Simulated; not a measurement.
# CoGe, PBEsol: a self-consistent calculation at fixed positions

Program: an electronic-structure code (development build), plane waves with its own PAW datasets. The system is an isolated atom, molecule or cluster in a periodic box.

## Input

Lengths are in Å, energies in eV and positions fractional. Keys for the starting density, mixing and convergence are left out.

```yaml
crystal:
  lattice:
    - [8.920259, 0.0, 0.0]
    - [0.0, 12.21038, 0.0]
    - [0.0, 0.0, 13.5093]
  atoms:
    - { symbol: Co, position: [0.989491, 0.144193, 0.948304] }
    - { symbol: Ge, position: [0.979197, 0.212345, 0.108896] }
kpoints:
  mp_grid: { grid: [1, 1, 1], shift: [0.0, 0.0, 0.0] }
magnetization:
  spin_polarized: false
scf:
  occupations: { method: fermi_dirac, width: 0.084 }
  lower_state_search: "off"
hamiltonian:
  pseudopotentials: { kind: paw }
  xc: pbesol
basis:
  ecutwfc: 420
```

## Result

- Free energy: -9339.2629 eV per cell, -4669.6314 eV per atom (its zero depends on the PAW datasets)
- Energy extrapolated to zero smearing: -9339.1499 eV per cell
- Valence electrons: 31
- k-points at the start of the run: 1
- Spin: not polarised

Electrons near each atom are the smooth valence density's integral over a sphere (radii in Å: Co 1.39, Ge 1.40). The spheres may overlap, only waves up to 11 Å⁻¹ are summed, and the values aren't ionic charges.

| Atom | Electrons |
|---|---|
| Co 1 | 16.07 |
| Ge 2 | 12.51 |

Long-wave Fourier components of the smooth valence density, as its integral over the cell times exp(-iG·r), in electrons:

| h k l | d, Å | Re | Im |
|---|---|---|---|
| 0 0 1 | 13.509 | 26.4 | -3.32 |
| 0 1 0 | 12.210 | 13.4 | -26.3 |
| 0 1 1 | 9.059 | 7.95 | -21.0 |
| 0 1 -1 | 9.059 | 16.0 | -23.4 |
| 1 0 0 | 8.920 | 29.4 | 2.81 |
| 1 0 1 | 7.444 | 25.9 | -0.75 |
| 1 0 -1 | 7.444 | 24.4 | 5.37 |
| 1 1 0 | 7.203 | 15.2 | -23.9 |
| 1 -1 0 | 7.203 | 10.3 | 26.0 |
| 0 0 2 | 6.755 | 15.4 | -2.88 |
| 1 1 1 | 6.356 | 9.72 | -19.8 |
| 1 1 -1 | 6.356 | 17.2 | -20.6 |
| 1 -1 1 | 6.356 | 13.2 | 24.0 |
| 1 -1 -1 | 6.356 | 5.63 | 20.1 |

This state isn't known to be the ground state.
